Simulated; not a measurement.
# Cr2S2, PBE: a self-consistent calculation at fixed positions

Program: an electronic-structure code (development build), plane waves with its own PAW datasets. The cell is a known structure type with other elements put in, at an estimated volume. It was generated, and needn't be a real material.

## Input

Lengths are in Å, energies in eV and positions fractional. Keys for the starting density, mixing and convergence are left out.

```yaml
crystal:
  lattice:
    - [5.10915387, 2.55457694, 2.55457694]
    - [2.55457694, 5.10915387, 2.55457694]
    - [2.55457694, 2.55457694, 5.10915387]
  atoms:
    - { symbol: Cr, position: [0.0, 0.0, 0.0], spin: 3.0 }
    - { symbol: Cr, position: [0.5, 0.5, 0.5], spin: -3.0 }
    - { symbol: S, position: [0.25, 0.25, 0.25] }
    - { symbol: S, position: [0.75, 0.75, 0.75] }
kpoints:
  mp_grid: { grid: [6, 6, 6], shift: [0.0, 0.0, 0.0] }
magnetization:
  spin_polarized: true
scf:
  occupations: { method: fermi_dirac }
hamiltonian:
  pseudopotentials: { kind: paw }
  xc: pbe
basis:
  ecutwfc: 420
```

## Result

- Free energy: -8561.3569 eV per cell, -2140.3392 eV per atom (its zero depends on the PAW datasets)
- Energy extrapolated to zero smearing: -8561.3252 eV per cell
- Valence electrons: 40
- k-points at the start of the run: 32
- Spin: collinear
- Total spin moment of the cell: about -7.8 μB

Electrons near each atom are the smooth valence density's integral over a sphere (radii in Å: Cr 1.40, S 1.32). The spheres may overlap, only waves up to 11 Å⁻¹ are summed, and the values aren't ionic charges. The spin moments are the program's own, from other spheres that don't overlap.

| Atom | Electrons | Spin moment, μB |
|---|---|---|
| Cr 1 | 13.08 | -3.43 |
| Cr 2 | 13.08 | -3.43 |
| S 3 | 5.46 | 0.01 |
| S 4 | 5.46 | 0.01 |

Long-wave Fourier components of the smooth valence density, as the integral over the cell of the density times exp(-iG·r), in electrons:

| h k l | d, Å | Re | Im |
|---|---|---|---|
| 2 2 2 | 2.950 | 13.4 | 0.00 |
| 0 1 1 | 2.950 | 13.4 | 0.00 |
| 1 1 0 | 2.950 | 13.4 | 0.00 |
| 1 0 1 | 2.950 | 13.4 | 0.00 |
| 1 1 2 | 2.555 | 20.5 | 0.00 |
| 1 2 1 | 2.555 | 20.5 | 0.00 |
| 2 1 1 | 2.555 | 20.5 | 0.00 |
| 3 3 2 | 1.806 | 12.8 | 0.00 |
| 2 3 3 | 1.806 | 12.8 | 0.00 |
| 3 2 3 | 1.806 | 12.8 | 0.00 |
| 0 1 -1 | 1.806 | 12.8 | 0.00 |
| 1 0 -1 | 1.806 | 12.8 | 0.00 |
| 1 -1 0 | 1.806 | 12.8 | 0.00 |
| 3 3 4 | 1.540 | 9.51 | 0.00 |

This state isn't known to be the ground state.
